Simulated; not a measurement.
# Sr2MoFeO6, PBE +U: a self-consistent calculation at fixed positions

Program: an electronic-structure code (development build), plane waves with its own PAW datasets. The cell is strained, with displaced atoms. It was generated, and needn't be a real material.

## Input

Lengths are in Å, energies in eV and positions fractional. Keys for the starting density, mixing and convergence are left out.

```yaml
crystal:
  lattice:
    - [-0.019859, 5.489876, 0.004716]
    - [5.48249, -0.019859, -0.01874]
    - [2.744611, 2.731663, -3.920903]
  atoms:
    - { symbol: Sr, position: [0.751137, 0.246063, 0.496594] }
    - { symbol: Sr, position: [0.2487, 0.763788, 0.501711] }
    - { symbol: Mo, position: [0.48624, 0.468745, 0.000322], spin: 2.0 }
    - { symbol: Fe, position: [0.978202, 0.004722, 0.983604], spin: 4.0 }
    - { symbol: O, position: [0.239941, 0.212267, 0.552972] }
    - { symbol: O, position: [0.752824, 0.749334, 0.472849] }
    - { symbol: O, position: [0.242278, 0.253462, 0.010608] }
    - { symbol: O, position: [0.239756, 0.744389, 0.021078] }
    - { symbol: O, position: [0.771701, 0.751115, 0.984911] }
    - { symbol: O, position: [0.74847, 0.264417, 0.99019] }
kpoints:
  mp_grid: { grid: [4, 4, 5], shift: [0.0, 0.0, 0.5] }
magnetization:
  spin_polarized: true
scf:
  occupations: { method: fermi_dirac }
  lower_state_search: "off"
hamiltonian:
  pseudopotentials: { kind: paw }
  xc: pbe
  hubbard: { projectors: atomic, sites: [{ species: Fe, l: d, u_eff: 2.91 }] }
basis:
  ecutwfc: 420
```

## Result

- Free energy: -19933.6436 eV per cell, -1993.3644 eV per atom (its zero depends on the PAW datasets)
- Energy extrapolated to zero smearing: -19933.6017 eV per cell
- Valence electrons: 86
- k-points at the start of the run: 42
- Spin: collinear
- Total spin moment of the cell: about 3.9 μB

Electrons near each atom are the smooth valence density's integral over a sphere (radii in Å: Sr 1.40, Mo 1.40, Fe 1.40, O 0.95). The spheres may overlap, only waves up to 11 Å⁻¹ are summed, and the values aren't ionic charges. The spin moments are the program's own, from other spheres that don't overlap.

| Atom | Electrons | Spin moment, μB |
|---|---|---|
| Sr 1 | 8.08 | 0.00 |
| Sr 2 | 8.09 | 0.00 |
| Mo 3 | 13.74 | -0.20 |
| Fe 4 | 17.23 | 3.29 |
| O 5 | 5.80 | 0.12 |
| O 6 | 5.72 | 0.06 |
| O 7 | 5.86 | 0.03 |
| O 8 | 5.69 | 0.05 |
| O 9 | 5.76 | 0.15 |
| O 10 | 5.84 | 0.05 |

Eigenvalues of the Hubbard occupation matrices (spin up; spin down):

- Fe 4 3d: 0.96 0.98 0.99 0.99 0.99; 0.24 0.29 0.32 0.34 0.41

Long-wave Fourier components of the smooth valence density, as the integral over the cell of the density times exp(-iG·r), in electrons:

| h k l | d, Å | Re | Im |
|---|---|---|---|
| 0 1 1 | 4.505 | 3.14 | -0.78 |
| 1 0 0 | 4.498 | 4.80 | 0.94 |
| 1 0 1 | 4.491 | 4.47 | 2.18 |
| 0 1 0 | 4.476 | 4.50 | -2.05 |
| 0 0 1 | 3.914 | 20.4 | 1.81 |
| 1 -1 0 | 3.893 | 19.9 | -1.28 |
| 1 1 1 | 3.865 | 19.6 | 6.37 |
| 1 -1 -1 | 2.769 | 17.4 | -0.95 |
| 1 1 2 | 2.755 | 17.0 | 4.97 |
| 1 -1 1 | 2.752 | 17.6 | 3.47 |
| 1 1 0 | 2.745 | 17.2 | 2.21 |
| 2 0 1 | 2.745 | 16.5 | 5.20 |
| 0 2 1 | 2.741 | 16.7 | 4.89 |
| 0 1 2 | 2.362 | 1.36 | 0.56 |

This state isn't known to be the ground state.
